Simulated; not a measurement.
# CsNiCo2O8, PBEsol: a self-consistent calculation at fixed positions

Program: an electronic-structure code (development build), plane waves with its own PAW datasets. The cell is a known structure type with other elements put in, at an estimated volume. It was generated, and needn't be a real material.

## Input

Lengths are in Å, energies in eV and positions fractional. Keys for the starting density, mixing and convergence are left out.

```yaml
crystal:
  lattice:
    - [5.34907231, 0.0, 0.0]
    - [-2.67453615, 4.63243559, 0.0]
    - [0.0, 0.0, 7.74463979]
  atoms:
    - { symbol: Cs, position: [0.0, 0.0, 0.0] }
    - { symbol: Ni, position: [0.0, 0.0, 0.5] }
    - { symbol: Co, position: [0.3333, 0.6667, 0.70401] }
    - { symbol: Co, position: [0.6667, 0.3333, 0.29599] }
    - { symbol: O, position: [0.3333, 0.6667, 0.9182] }
    - { symbol: O, position: [0.6667, 0.3333, 0.0818] }
    - { symbol: O, position: [0.1585, 0.317, 0.6377] }
    - { symbol: O, position: [0.683, 0.8415, 0.6377] }
    - { symbol: O, position: [0.1585, 0.8415, 0.6377] }
    - { symbol: O, position: [0.317, 0.1585, 0.3623] }
    - { symbol: O, position: [0.8415, 0.683, 0.3623] }
    - { symbol: O, position: [0.8415, 0.1585, 0.3623] }
kpoints:
  mp_grid: { grid: [4, 4, 3], shift: [0.0, 0.0, 0.5] }
magnetization:
  spin_polarized: false
scf:
  occupations: { method: fermi_dirac }
  lower_state_search: "off"
hamiltonian:
  pseudopotentials: { kind: paw }
  xc: pbesol
basis:
  ecutwfc: 420
```

## Result

- Free energy: -26050.2645 eV per cell, -2170.8554 eV per atom (its zero depends on the PAW datasets)
- Energy extrapolated to zero smearing: -26050.0225 eV per cell
- Valence electrons: 109
- k-points at the start of the run: 17
- Spin: not polarised

Electrons near each atom are the smooth valence density's integral over a sphere (radii in Å: Cs 1.40, Ni 1.38, Co 1.39, O 0.95). The spheres may overlap, only waves up to 11 Å⁻¹ are summed, and the values aren't ionic charges.

| Atom | Electrons |
|---|---|
| Cs 1 | 6.70 |
| Ni 2 | 19.56 |
| Co 3 | 19.09 |
| Co 4 | 19.09 |
| O 5 | 5.52 |
| O 6 | 5.52 |
| O 7 | 5.62 |
| O 8 | 5.62 |
| O 9 | 5.62 |
| O 10 | 5.62 |
| O 11 | 5.62 |
| O 12 | 5.62 |

Long-wave Fourier components of the smooth valence density, as its integral over the cell times exp(-iG·r), in electrons:

| h k l | d, Å | Re | Im |
|---|---|---|---|
| 0 0 1 | 7.745 | -31.0 | 0.00 |
| 0 1 0 | 4.632 | 8.40 | 0.00 |
| 1 0 0 | 4.632 | 8.40 | 0.00 |
| 1 -1 0 | 4.632 | 8.38 | 0.00 |
| 0 1 1 | 3.975 | -48.2 | 0.00 |
| 0 1 -1 | 3.975 | 18.0 | 0.00 |
| 1 0 1 | 3.975 | 18.0 | 0.00 |
| 1 0 -1 | 3.975 | -48.2 | 0.00 |
| 1 -1 1 | 3.975 | -48.2 | 0.00 |
| 1 -1 -1 | 3.975 | 18.0 | 0.00 |
| 0 0 2 | 3.872 | -3.33 | 0.00 |
| 0 1 2 | 2.971 | 34.9 | 0.00 |
| 0 1 -2 | 2.971 | 11.6 | 0.00 |
| 1 0 2 | 2.971 | 11.6 | 0.00 |

This state isn't known to be the ground state.
